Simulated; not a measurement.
# Rh3Se4, PBE: a self-consistent calculation at fixed positions

Program: an electronic-structure code (development build), plane waves with its own PAW datasets. The cell is a known structure type with other elements put in, at an estimated volume. It was generated, and needn't be a real material.

## Input

Lengths are in Å, energies in eV and positions fractional. Keys for the starting density, mixing and convergence are left out.

```yaml
crystal:
  lattice:
    - [0.0, 3.657955, 0.0]
    - [2.961745, -1.828978, 5.445752]
    - [3.237311, 0.0, -5.445752]
  atoms:
    - { symbol: Rh, position: [0.5, 0.0, 0.5] }
    - { symbol: Rh, position: [0.76065, 0.5213, 0.7406] }
    - { symbol: Rh, position: [0.23935, 0.4787, 0.2594] }
    - { symbol: Se, position: [0.62013, 0.24026, 0.28476] }
    - { symbol: Se, position: [0.37987, 0.75974, 0.71524] }
    - { symbol: Se, position: [0.13384, 0.26768, 0.79368] }
    - { symbol: Se, position: [0.86616, 0.73232, 0.20632] }
kpoints:
  mp_grid: { grid: [5, 4, 4], shift: [0.0, 0.0, 0.0] }
magnetization:
  spin_polarized: false
scf:
  occupations: { method: gaussian, width: 0.0204 }
  lower_state_search: "off"
hamiltonian:
  pseudopotentials: { kind: paw }
  xc: pbe
basis:
  ecutwfc: 420
```

## Result

- Free energy: -41087.1710 eV per cell, -5869.5959 eV per atom (its zero depends on the PAW datasets)
- Energy extrapolated to zero smearing: -41087.1703 eV per cell
- Valence electrons: 115
- k-points at the start of the run: 42
- Spin: not polarised

Electrons near each atom are the smooth valence density's integral over a sphere (radii in Å: Rh 1.40, Se 1.40). The spheres may overlap, only waves up to 11 Å⁻¹ are summed, and the values aren't ionic charges.

| Atom | Electrons |
|---|---|
| Rh 1 | 16.48 |
| Rh 2 | 16.54 |
| Rh 3 | 16.54 |
| Se 4 | 15.24 |
| Se 5 | 15.24 |
| Se 6 | 15.19 |
| Se 7 | 15.19 |

Long-wave Fourier components of the smooth valence density, as the integral over the cell of the density times exp(-iG·r), in electrons:

| h k l | d, Å | Re | Im |
|---|---|---|---|
| 0 0 1 | 5.446 | -14.8 | 0.00 |
| 0 1 -1 | 5.446 | -9.66 | 0.00 |
| 0 1 0 | 5.329 | -15.6 | 0.00 |
| 1 0 0 | 3.460 | -11.7 | 0.00 |
| 1 -1 0 | 3.460 | -11.7 | 0.00 |
| 1 0 -1 | 3.168 | 9.87 | 0.00 |
| 1 -1 1 | 3.168 | 9.87 | 0.00 |
| 0 1 -2 | 3.168 | 12.6 | 0.00 |
| 0 1 1 | 3.099 | -14.0 | 0.00 |
| 0 2 -1 | 3.099 | -11.8 | 0.00 |
| 1 0 1 | 2.723 | 25.2 | 0.00 |
| 1 -1 -1 | 2.723 | 25.2 | 0.00 |
| 1 1 -1 | 2.723 | -43.0 | 0.00 |
| 1 -2 1 | 2.723 | -43.0 | 0.00 |

This state isn't known to be the ground state.
